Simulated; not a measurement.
# H, r2SCAN: a self-consistent calculation at fixed positions

Program: an electronic-structure code (development build), plane waves with its own PAW datasets. The system is an isolated atom, molecule or cluster in a periodic box.

## Input

Lengths are in Å, energies in eV and positions fractional. Keys for the starting density, mixing and convergence are left out.

```yaml
crystal:
  lattice:
    - [10.338183, 0.0, 0.0]
    - [0.0, 10.629008, 0.0]
    - [0.0, 0.0, 8.495969]
  atoms:
    - { symbol: H, position: [0.076802, 0.112013, 0.979177] }
kpoints:
  mp_grid: { grid: [1, 1, 1], shift: [0.0, 0.0, 0.0] }
magnetization:
  spin_polarized: false
scf:
  occupations: { method: fermi_dirac }
  lower_state_search: "off"
hamiltonian:
  pseudopotentials: { kind: paw }
  xc: r2scan
basis:
  ecutwfc: 500
```

## Result

- Free energy: -12.4614 eV per cell, -12.4614 eV per atom (its zero depends on the PAW datasets)
- Energy extrapolated to zero smearing: -12.3921 eV per cell
- Valence electrons: 1
- k-points at the start of the run: 1
- Spin: not polarised

Electrons near each atom are the smooth valence density's integral over a sphere (radii in Å: H 0.66). The spheres may overlap, only waves up to 11 Å⁻¹ are summed, and the values aren't ionic charges.

| Atom | Electrons |
|---|---|
| H 1 | 0.41 |

Long-wave Fourier components of the smooth valence density, as its integral over the cell times exp(-iG·r), in electrons:

| h k l | d, Å | Re | Im |
|---|---|---|---|
| 0 1 0 | 10.629 | 0.72 | -0.61 |
| 1 0 0 | 10.338 | 0.83 | -0.44 |
| 0 0 1 | 8.496 | 0.91 | 0.12 |
| 1 1 0 | 7.411 | 0.33 | -0.82 |
| 1 -1 0 | 7.411 | 0.87 | 0.20 |
| 0 1 1 | 6.636 | 0.73 | -0.47 |
| 0 1 -1 | 6.636 | 0.58 | -0.64 |
| 1 0 1 | 6.564 | 0.81 | -0.30 |
| 1 0 -1 | 6.564 | 0.70 | -0.50 |
| 1 1 1 | 5.585 | 0.40 | -0.71 |
| 1 1 -1 | 5.585 | 0.20 | -0.79 |
| 1 -1 1 | 5.585 | 0.77 | 0.28 |
| 1 -1 -1 | 5.585 | 0.81 | 0.07 |
| 0 2 0 | 5.314 | 0.13 | -0.79 |

This state isn't known to be the ground state.
